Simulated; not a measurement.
# Ca2H2I2, PBE: a self-consistent calculation at fixed positions

Program: an electronic-structure code (development build), plane waves with its own PAW datasets. The cell is disordered. It was generated, and needn't be a real material.

## Input

Lengths are in Å, energies in eV and positions fractional. Keys for the starting density, mixing and convergence are left out.

```yaml
crystal:
  lattice:
    - [5.821773, -0.131412, 1.344664]
    - [-1.173022, 4.943114, -0.235019]
    - [-0.056603, 0.396914, 5.780245]
  atoms:
    - { symbol: Ca, position: [0.017991, 0.406448, 0.670675] }
    - { symbol: Ca, position: [0.576598, 0.836678, 0.593896] }
    - { symbol: H, position: [0.681741, 0.359322, 0.045201] }
    - { symbol: H, position: [0.020548, 0.592441, 0.252219] }
    - { symbol: I, position: [0.27348, 0.297405, 0.12134] }
    - { symbol: I, position: [0.84385, 0.843582, 0.039764] }
kpoints:
  mp_grid: { grid: [3, 4, 3], shift: [0.0, 0.5, 0.0] }
magnetization:
  spin_polarized: false
scf:
  occupations: { method: fermi_dirac, width: 0.0387 }
  lower_state_search: "off"
hamiltonian:
  pseudopotentials: { kind: paw }
  xc: pbe
basis:
  ecutwfc: 420
```

## Result

- Free energy: -18689.9119 eV per cell, -3114.9853 eV per atom (its zero depends on the PAW datasets)
- Energy extrapolated to zero smearing: -18689.8980 eV per cell
- Valence electrons: 56
- k-points at the start of the run: 18
- Spin: not polarised

Electrons near each atom are the smooth valence density's integral over a sphere (radii in Å: Ca 1.40, H 0.66, I 1.40). The spheres may overlap, only waves up to 11 Å⁻¹ are summed, and the values aren't ionic charges.

| Atom | Electrons |
|---|---|
| Ca 1 | 8.39 |
| Ca 2 | 8.32 |
| H 3 | 0.54 |
| H 4 | 0.55 |
| I 5 | 15.05 |
| I 6 | 15.10 |

Long-wave Fourier components of the smooth valence density, as its integral over the cell times exp(-iG·r), in electrons:

| h k l | d, Å | Re | Im |
|---|---|---|---|
| 0 0 1 | 5.641 | 14.8 | -3.27 |
| 1 0 0 | 5.626 | 7.35 | 1.25 |
| 0 1 0 | 4.899 | -0.21 | 0.31 |
| 1 0 1 | 4.531 | -0.27 | 1.11 |
| 1 -1 0 | 4.309 | 18.6 | 12.4 |
| 0 1 1 | 3.859 | -1.78 | -3.48 |
| 1 -1 1 | 3.606 | 15.4 | -21.1 |
| 1 0 -1 | 3.596 | 12.8 | -1.63 |
| 0 1 -1 | 3.557 | 8.07 | -0.88 |
| 1 1 0 | 3.285 | -24.1 | 9.28 |
| 1 -1 -1 | 3.268 | 26.6 | 7.33 |
| 1 1 1 | 3.103 | 6.26 | 16.7 |
| 0 0 2 | 2.821 | 7.83 | -23.6 |
| 2 0 0 | 2.813 | -4.46 | 5.46 |

This state isn't known to be the ground state.
